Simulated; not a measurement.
# N2H8F2, LDA: a self-consistent calculation at fixed positions

Program: an electronic-structure code (development build), plane waves with its own PAW datasets. The cell is disordered. It was generated, and needn't be a real material.

## Input

Lengths are in Å, energies in eV and positions fractional. Keys for the starting density, mixing and convergence are left out.

```yaml
crystal:
  lattice:
    - [4.685351, -1.193472, -0.336099]
    - [-0.263321, 5.545232, 0.483767]
    - [-0.486037, -0.166944, 5.026915]
  atoms:
    - { symbol: "N", position: [0.990926, 0.780253, 0.33401] }
    - { symbol: "N", position: [0.857459, 0.587953, 0.832057] }
    - { symbol: H, position: [0.714873, 0.934931, 0.584434] }
    - { symbol: H, position: [0.938977, 0.125372, 0.900599] }
    - { symbol: H, position: [0.523656, 0.46945, 0.444497] }
    - { symbol: H, position: [0.10896, 0.161473, 0.566497] }
    - { symbol: H, position: [0.351862, 0.686499, 0.648198] }
    - { symbol: H, position: [0.116373, 0.407958, 0.276628] }
    - { symbol: H, position: [0.243723, 0.962833, 0.858998] }
    - { symbol: H, position: [0.556347, 0.190766, 0.689107] }
    - { symbol: F, position: [0.453974, 0.696137, 0.085909] }
    - { symbol: F, position: [0.483799, 0.114209, 0.251999] }
kpoints:
  mp_grid: { grid: [4, 4, 4], shift: [0.0, 0.5, 0.0] }
magnetization:
  spin_polarized: false
scf:
  occupations: { method: fermi_dirac }
  lower_state_search: "off"
hamiltonian:
  pseudopotentials: { kind: paw }
  xc: lda
basis:
  ecutwfc: 420
```

## Result

- Free energy: -2430.5004 eV per cell, -202.5417 eV per atom (its zero depends on the PAW datasets)
- Energy extrapolated to zero smearing: -2430.3719 eV per cell
- Valence electrons: 32
- k-points at the start of the run: 32
- Spin: not polarised

Electrons near each atom are the smooth valence density's integral over a sphere (radii in Å: N 1.02, H 0.66, F 0.96). The spheres may overlap, only waves up to 11 Å⁻¹ are summed, and the values aren't ionic charges.

| Atom | Electrons |
|---|---|
| N 1 | 3.97 |
| N 2 | 3.99 |
| H 3 | 0.34 |
| H 4 | 0.36 |
| H 5 | 0.32 |
| H 6 | 0.38 |
| H 7 | 0.33 |
| H 8 | 0.34 |
| H 9 | 0.32 |
| H 10 | 0.36 |
| F 11 | 6.44 |
| F 12 | 6.46 |

Long-wave Fourier components of the smooth valence density, as its integral over the cell times exp(-iG·r), in electrons:

| h k l | d, Å | Re | Im |
|---|---|---|---|
| 0 1 0 | 5.321 | 0.89 | 7.03 |
| 0 0 1 | 4.992 | 3.68 | -7.81 |
| 1 0 0 | 4.581 | -5.97 | 0.11 |
| 1 -1 0 | 4.116 | -2.89 | -4.69 |
| 0 1 1 | 3.665 | -2.70 | -0.93 |
| 1 0 -1 | 3.646 | -0.81 | -7.43 |
| 0 1 -1 | 3.617 | -3.41 | 9.01 |
| 1 -1 -1 | 3.417 | 0.01 | 1.93 |
| 1 0 1 | 3.157 | -7.83 | 6.58 |
| 1 1 0 | 3.058 | -3.11 | 0.58 |
| 1 -1 1 | 2.979 | -1.68 | 6.58 |
| 1 1 -1 | 2.717 | -3.02 | -6.56 |
| 1 -2 0 | 2.663 | 1.06 | -5.30 |
| 0 2 0 | 2.660 | -4.19 | -9.97 |

This state isn't known to be the ground state.
